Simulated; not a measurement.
# Lu2Cl2O4H4, a composed functional: a self-consistent calculation at fixed positions

Program: an electronic-structure code (development build), plane waves with its own PAW datasets. The cell is a slab in vacuum. It was generated, and needn't be a real material.

## Input

Lengths are in Å, energies in eV and positions fractional. Keys for the starting density, mixing and convergence are left out.

```yaml
crystal:
  lattice:
    - [3.55434, 0.0, 0.0]
    - [0.010689, 6.512327, 0.0]
    - [0.0, 0.0, 18.098462]
  atoms:
    - { symbol: Lu, position: [0.239631, 0.044573, 0.088038] }
    - { symbol: Lu, position: [0.761376, 0.703034, 0.2369] }
    - { symbol: Cl, position: [0.753605, 0.364321, 0.072862] }
    - { symbol: Cl, position: [0.252264, 0.396856, 0.25612] }
    - { symbol: O, position: [0.756314, 0.872831, 0.032609] }
    - { symbol: O, position: [0.24518, 0.871348, 0.29232] }
    - { symbol: H, position: [0.749432, 0.727168, 0.035302] }
    - { symbol: H, position: [0.237137, 0.024174, 0.279727] }
    - { symbol: O, position: [0.759386, 0.010627, 0.182581] }
    - { symbol: O, position: [0.251192, 0.728399, 0.152836] }
    - { symbol: H, position: [0.74986, 0.124484, 0.20788] }
    - { symbol: H, position: [0.257504, 0.622398, 0.111349] }
kpoints:
  mp_grid: { grid: [5, 3, 1], shift: [0.5, 0.0, 0.0] }
magnetization:
  spin_polarized: false
scf:
  occupations: { method: gaussian, width: 0.0303 }
  lower_state_search: "off"
hamiltonian:
  pseudopotentials: { kind: paw }
  xc: { exchange: rpw86, correlation: lda }
basis:
  ecutwfc: 420
```

## Result

- Free energy: -34402.3609 eV per cell, -2866.8634 eV per atom (its zero depends on the PAW datasets)
- Energy extrapolated to zero smearing: -34402.3609 eV per cell
- Valence electrons: 92
- k-points at the start of the run: 8
- Spin: not polarised

Electrons near each atom are the smooth valence density's integral over a sphere (radii in Å: Lu 1.40, Cl 1.28, O 0.95, H 0.66). The spheres may overlap, only waves up to 11 Å⁻¹ are summed, and the values aren't ionic charges.

| Atom | Electrons |
|---|---|
| Lu 1 | 22.73 |
| Lu 2 | 22.86 |
| Cl 3 | 6.29 |
| Cl 4 | 6.31 |
| O 5 | 5.88 |
| O 6 | 5.81 |
| H 7 | 1.10 |
| H 8 | 0.93 |
| O 9 | 6.01 |
| O 10 | 5.87 |
| H 11 | 1.36 |
| H 12 | 0.94 |

Long-wave Fourier components of the smooth valence density, as its integral over the cell times exp(-iG·r), in electrons:

| h k l | d, Å | Re | Im |
|---|---|---|---|
| 0 0 1 | 18.099 | 40.7 | -67.4 |
| 0 0 2 | 9.049 | -21.5 | -40.2 |
| 0 1 0 | 6.512 | 19.9 | 21.4 |
| 0 1 1 | 6.128 | 39.7 | -8.65 |
| 0 1 -1 | 6.128 | -2.90 | 8.22 |
| 0 0 3 | 6.033 | -7.65 | 0.49 |
| 0 1 2 | 5.286 | 13.1 | -39.3 |
| 0 1 -2 | 5.286 | 13.0 | -4.98 |
| 0 0 4 | 4.525 | 13.0 | -16.0 |
| 0 1 3 | 4.426 | -22.9 | -26.1 |
| 0 1 -3 | 4.426 | 23.1 | 18.7 |
| 0 1 4 | 3.716 | -24.1 | 4.86 |
| 0 1 -4 | 3.716 | -4.07 | 32.7 |
| 0 0 5 | 3.620 | -11.4 | -30.5 |

This state isn't known to be the ground state.
